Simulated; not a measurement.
# ErRu3B2, a composed functional: a self-consistent calculation at fixed positions

Program: an electronic-structure code (development build), plane waves with its own PAW datasets. The cell is a known structure type with other elements put in, then strained and with its atoms displaced. It was generated, and needn't be a real material.

## Input

Lengths are in Å, energies in eV and positions fractional. Keys for the starting density, mixing and convergence are left out.

```yaml
crystal:
  lattice:
    - [5.481266, -0.064826, 0.102912]
    - [-2.796774, 4.722976, -0.010315]
    - [0.055628, 0.025679, 3.068463]
  atoms:
    - { symbol: Er, position: [0.005115, 0.003262, 0.005226] }
    - { symbol: Ru, position: [0.502189, 0.994699, 0.494935] }
    - { symbol: Ru, position: [0.503866, 0.502338, 0.482097] }
    - { symbol: Ru, position: [2.9e-05, 0.493214, 0.499767] }
    - { symbol: B, position: [0.352566, 0.680745, 0.010263] }
    - { symbol: B, position: [0.671539, 0.334896, 0.964616] }
kpoints:
  mp_grid: { grid: [4, 4, 6], shift: [0.0, 0.5, 0.0] }
magnetization:
  spin_polarized: false
scf:
  occupations: { method: fermi_dirac }
  lower_state_search: "off"
hamiltonian:
  pseudopotentials: { kind: paw }
  xc: { exchange: b88, correlation: lda }
basis:
  ecutwfc: 420
```

## Result

- Free energy: -30352.3851 eV per cell, -5058.7309 eV per atom (its zero depends on the PAW datasets)
- Energy extrapolated to zero smearing: -30352.0846 eV per cell
- Valence electrons: 76
- k-points at the start of the run: 48
- Spin: not polarised

Electrons near each atom are the smooth valence density's integral over a sphere (radii in Å: Er 1.40, Ru 1.40, B 1.15). The spheres may overlap, only waves up to 11 Å⁻¹ are summed, and the values aren't ionic charges.

| Atom | Electrons |
|---|---|
| Er 1 | 20.12 |
| Ru 2 | 15.60 |
| Ru 3 | 15.52 |
| Ru 4 | 15.54 |
| B 5 | 3.20 |
| B 6 | 3.18 |

Long-wave Fourier components of the smooth valence density, as its integral over the cell times exp(-iG·r), in electrons:

| h k l | d, Å | Re | Im |
|---|---|---|---|
| 1 -1 0 | 4.780 | 3.08 | 0.89 |
| 0 1 0 | 4.689 | 3.19 | -0.20 |
| 1 0 0 | 4.681 | 2.87 | 0.09 |
| 0 0 1 | 3.067 | -12.0 | -1.69 |
| 1 -2 0 | 2.744 | 7.07 | 0.11 |
| 2 -1 0 | 2.739 | 7.02 | -0.72 |
| 1 1 0 | 2.687 | 6.92 | -1.91 |
| 1 0 1 | 2.614 | 20.1 | 0.03 |
| 1 -1 1 | 2.609 | 20.8 | -2.00 |
| 0 1 1 | 2.588 | 20.7 | -0.09 |
| 1 -1 -1 | 2.554 | 19.9 | 0.43 |
| 0 1 -1 | 2.546 | 19.8 | -0.38 |
| 1 0 -1 | 2.518 | 20.0 | -1.33 |
| 2 -2 0 | 2.390 | 33.9 | -1.72 |

This state isn't known to be the ground state.
